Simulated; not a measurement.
# O2Na5SNi, r2SCAN +U: a self-consistent calculation at fixed positions

Program: an electronic-structure code (development build), plane waves with its own PAW datasets. The cell is strained, with displaced atoms. It was generated, and needn't be a real material.

## Input

Lengths are in Å, energies in eV and positions fractional. Keys for the starting density, mixing and convergence are left out.

```yaml
crystal:
  lattice:
    - [4.402112, -0.053184, 0.036225]
    - [-0.053184, 4.477639, 0.009914]
    - [0.064367, 0.017616, 7.964952]
  atoms:
    - { symbol: O, position: [0.968519, 0.967521, 0.218653] }
    - { symbol: O, position: [0.017581, 0.008186, 0.772791] }
    - { symbol: Na, position: [0.976819, 0.498863, 0.260602] }
    - { symbol: Na, position: [0.51467, 0.023275, 0.255782] }
    - { symbol: Na, position: [0.9644, 0.519894, 0.746617] }
    - { symbol: Na, position: [0.505736, 0.985589, 0.745147] }
    - { symbol: S, position: [0.505204, 0.481751, 0.501126] }
    - { symbol: Na, position: [0.988419, 0.985032, 0.498673] }
    - { symbol: Ni, position: [0.026209, 0.002378, 0.998601] }
kpoints:
  mp_grid: { grid: [4, 4, 3], shift: [0.0, 0.5, 0.0] }
magnetization:
  spin_polarized: true
scf:
  occupations: { method: fermi_dirac }
hamiltonian:
  pseudopotentials: { kind: paw }
  xc: r2scan
  hubbard:
    projectors: all-electron-ortho-atomic
    sites: [{ species: Ni, l: d, u: 2.57, j: 0.48 }]
basis:
  ecutwfc: 500
```

## Result

- Free energy: -15336.2406 eV per cell, -1704.0267 eV per atom (its zero depends on the PAW datasets)
- Energy extrapolated to zero smearing: -15336.2406 eV per cell
- Valence electrons: 81
- k-points at the start of the run: 24
- Spin: collinear
- Total spin moment of the cell: about 1.0 μB

Electrons near each atom are the smooth valence density's integral over a sphere (radii in Å: O 0.95, Na 1.40, S 1.32, Ni 1.38). The spheres may overlap, only waves up to 11 Å⁻¹ are summed, and the values aren't ionic charges. The spin moments are the program's own, from other spheres that don't overlap.

| Atom | Electrons | Spin moment, μB |
|---|---|---|
| O 1 | 5.75 | 0.05 |
| O 2 | 5.73 | 0.05 |
| Na 3 | 8.48 | 0.00 |
| Na 4 | 8.54 | 0.00 |
| Na 5 | 8.44 | 0.00 |
| Na 6 | 8.48 | 0.00 |
| S 7 | 5.31 | 0.00 |
| Na 8 | 8.45 | 0.00 |
| Ni 9 | 18.18 | 0.88 |

Eigenvalues of the Hubbard occupation matrices (spin up; spin down):

- Ni 9 3d: 0.80 0.99 0.99 1.00 1.00; 0.14 0.73 0.98 0.98 1.00

Long-wave Fourier components of the smooth valence density, as its integral over the cell times exp(-iG·r), in electrons:

| h k l | d, Å | Re | Im |
|---|---|---|---|
| 0 0 1 | 7.964 | 3.84 | 0.20 |
| 0 1 0 | 4.477 | 29.7 | 1.28 |
| 1 0 0 | 4.401 | 29.2 | 2.34 |
| 0 0 2 | 3.982 | -12.9 | 0.54 |
| 0 1 1 | 3.910 | 12.3 | 0.01 |
| 0 1 -1 | 3.894 | 14.9 | -0.57 |
| 1 0 1 | 3.879 | 14.5 | -3.12 |
| 1 0 -1 | 3.825 | 11.5 | -3.20 |
| 1 -1 0 | 3.177 | 6.12 | -5.73 |
| 1 1 0 | 3.101 | 5.28 | -0.49 |
| 0 1 2 | 2.982 | 9.47 | -1.51 |
| 1 0 2 | 2.977 | 9.40 | -4.82 |
| 0 1 -2 | 2.968 | 8.37 | -0.35 |
| 1 -1 1 | 2.959 | 6.92 | -0.92 |

This state isn't known to be the ground state.
